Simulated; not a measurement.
# Pb2Hf4, HSE06: a self-consistent calculation at fixed positions

Program: an electronic-structure code (development build), plane waves with its own PAW datasets. The cell is a known structure type with other elements put in, then strained and with its atoms displaced. It was generated, and needn't be a real material.

## Input

Lengths are in Å, energies in eV and positions fractional. Keys for the starting density, mixing and convergence are left out.

```yaml
crystal:
  lattice:
    - [-3.425911, 3.323019, 2.880177]
    - [3.529605, -3.318027, 3.000549]
    - [3.603412, 3.495528, -2.87409]
  atoms:
    - { symbol: Pb, position: [0.224703, 0.237883, 0.029084] }
    - { symbol: Pb, position: [0.683713, 0.709349, 0.033617] }
    - { symbol: Hf, position: [0.66108, 0.112759, 0.825973] }
    - { symbol: Hf, position: [0.163364, 0.352956, 0.498319] }
    - { symbol: Hf, position: [0.303145, 0.849073, 0.176723] }
    - { symbol: Hf, position: [0.869376, 0.768738, 0.522241] }
kpoints:
  mp_grid: { grid: [2, 2, 2], shift: [0, 0, 0] }
magnetization:
  spin_polarized: false
scf:
  occupations: { method: fermi_dirac }
hamiltonian:
  pseudopotentials: { kind: paw }
  xc: hse06
basis:
  ecutwfc: 420
```

## Result

The hybrid ran on the mesh above. Its free energy and density were then corrected to a 4×4×4 mesh, by adding the change that a PBE run showed between the two meshes.

- Free energy: -86703.9380 eV per cell, -14450.6563 eV per atom (its zero depends on the PAW datasets)
- Valence electrons: 132
- k-points at the start of the run: 8
- Spin: not polarised

Electrons near each atom are the smooth valence density's integral over a sphere (radii in Å: Pb 1.40, Hf 1.40). The spheres may overlap, only waves up to 11 Å⁻¹ are summed, and the values aren't ionic charges.

| Atom | Electrons |
|---|---|
| Pb 1 | 12.59 |
| Pb 2 | 12.57 |
| Hf 3 | 23.83 |
| Hf 4 | 23.76 |
| Hf 5 | 23.84 |
| Hf 6 | 23.92 |

Long-wave Fourier components of the smooth valence density, as its integral over the cell times exp(-iG·r), in electrons:

| h k l | d, Å | Re | Im |
|---|---|---|---|
| 0 0 1 | 5.053 | -2.65 | -1.62 |
| 1 -1 0 | 4.803 | 5.11 | 10.3 |
| 0 1 0 | 4.614 | 16.7 | 7.43 |
| 1 0 -1 | 4.457 | 0.14 | 2.65 |
| 1 0 0 | 4.451 | 4.74 | -5.45 |
| 0 1 -1 | 4.449 | -3.39 | -7.14 |
| 1 -1 -1 | 3.561 | -14.0 | -3.13 |
| 1 -1 1 | 3.406 | -29.2 | -5.26 |
| 1 1 -1 | 2.939 | 51.2 | -14.0 |
| 0 1 1 | 2.866 | 36.5 | 0.88 |
| 1 0 -2 | 2.789 | 45.9 | 3.16 |
| 1 0 1 | 2.785 | -55.5 | 0.10 |
| 1 -2 0 | 2.772 | -52.4 | -14.9 |
| 0 1 -2 | 2.748 | -45.8 | -1.96 |

This state isn't known to be the ground state.
